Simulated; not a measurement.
# PbAl2P2, PBE: a self-consistent calculation at fixed positions

Program: an electronic-structure code (development build), plane waves with its own PAW datasets. The cell is a known structure type with other elements put in, then strained and with its atoms displaced. It was generated, and needn't be a real material.

## Input

Lengths are in Å, energies in eV and positions fractional. Keys for the starting density, mixing and convergence are left out.

```yaml
crystal:
  lattice:
    - [2.244947, 3.751307, -0.145335]
    - [-2.132695, 3.686498, 0.00772]
    - [-0.24272, -0.125998, 6.925447]
  atoms:
    - { symbol: Pb, position: [0.00353, 0.999374, 0.995678] }
    - { symbol: Al, position: [0.337625, 0.316296, 0.637297] }
    - { symbol: Al, position: [0.675665, 0.671962, 0.348893] }
    - { symbol: P, position: [0.34482, 0.344509, 0.264132] }
    - { symbol: P, position: [0.677422, 0.656291, 0.736638] }
kpoints:
  mp_grid: { grid: [5, 5, 3], shift: [0.0, 0.5, 0.0] }
magnetization:
  spin_polarized: false
scf:
  occupations: { method: fermi_dirac }
  lower_state_search: "off"
hamiltonian:
  pseudopotentials: { kind: paw }
  xc: pbe
basis:
  ecutwfc: 420
```

## Result

- Free energy: -14492.7604 eV per cell, -2898.5521 eV per atom (its zero depends on the PAW datasets)
- Energy extrapolated to zero smearing: -14492.7094 eV per cell
- Valence electrons: 30
- k-points at the start of the run: 38
- Spin: not polarised

Electrons near each atom are the smooth valence density's integral over a sphere (radii in Å: Pb 1.40, Al 1.40, P 1.39). The spheres may overlap, only waves up to 11 Å⁻¹ are summed, and the values aren't ionic charges.

| Atom | Electrons |
|---|---|
| Pb 1 | 11.91 |
| Al 2 | 1.95 |
| Al 3 | 1.95 |
| P 4 | 4.47 |
| P 5 | 4.44 |

Long-wave Fourier components of the smooth valence density, as its integral over the cell times exp(-iG·r), in electrons:

| h k l | d, Å | Re | Im |
|---|---|---|---|
| 0 0 1 | 6.910 | 8.73 | 0.22 |
| 1 0 0 | 3.813 | 5.51 | 0.02 |
| 0 1 0 | 3.721 | 5.28 | 0.01 |
| 1 1 0 | 3.716 | 5.63 | 0.01 |
| 1 0 -1 | 3.455 | 12.1 | -0.65 |
| 0 0 2 | 3.455 | 3.55 | 0.45 |
| 0 1 1 | 3.334 | 6.16 | 0.39 |
| 1 1 -1 | 3.322 | 5.80 | -0.18 |
| 1 0 1 | 3.233 | 5.85 | 0.29 |
| 1 1 1 | 3.226 | 11.5 | -0.25 |
| 0 1 -1 | 3.221 | 11.1 | -0.18 |
| 1 0 -2 | 2.666 | 7.81 | -0.60 |
| 0 1 2 | 2.586 | 7.65 | 0.31 |
| 1 1 -2 | 2.576 | 7.40 | -0.53 |

This state isn't known to be the ground state.
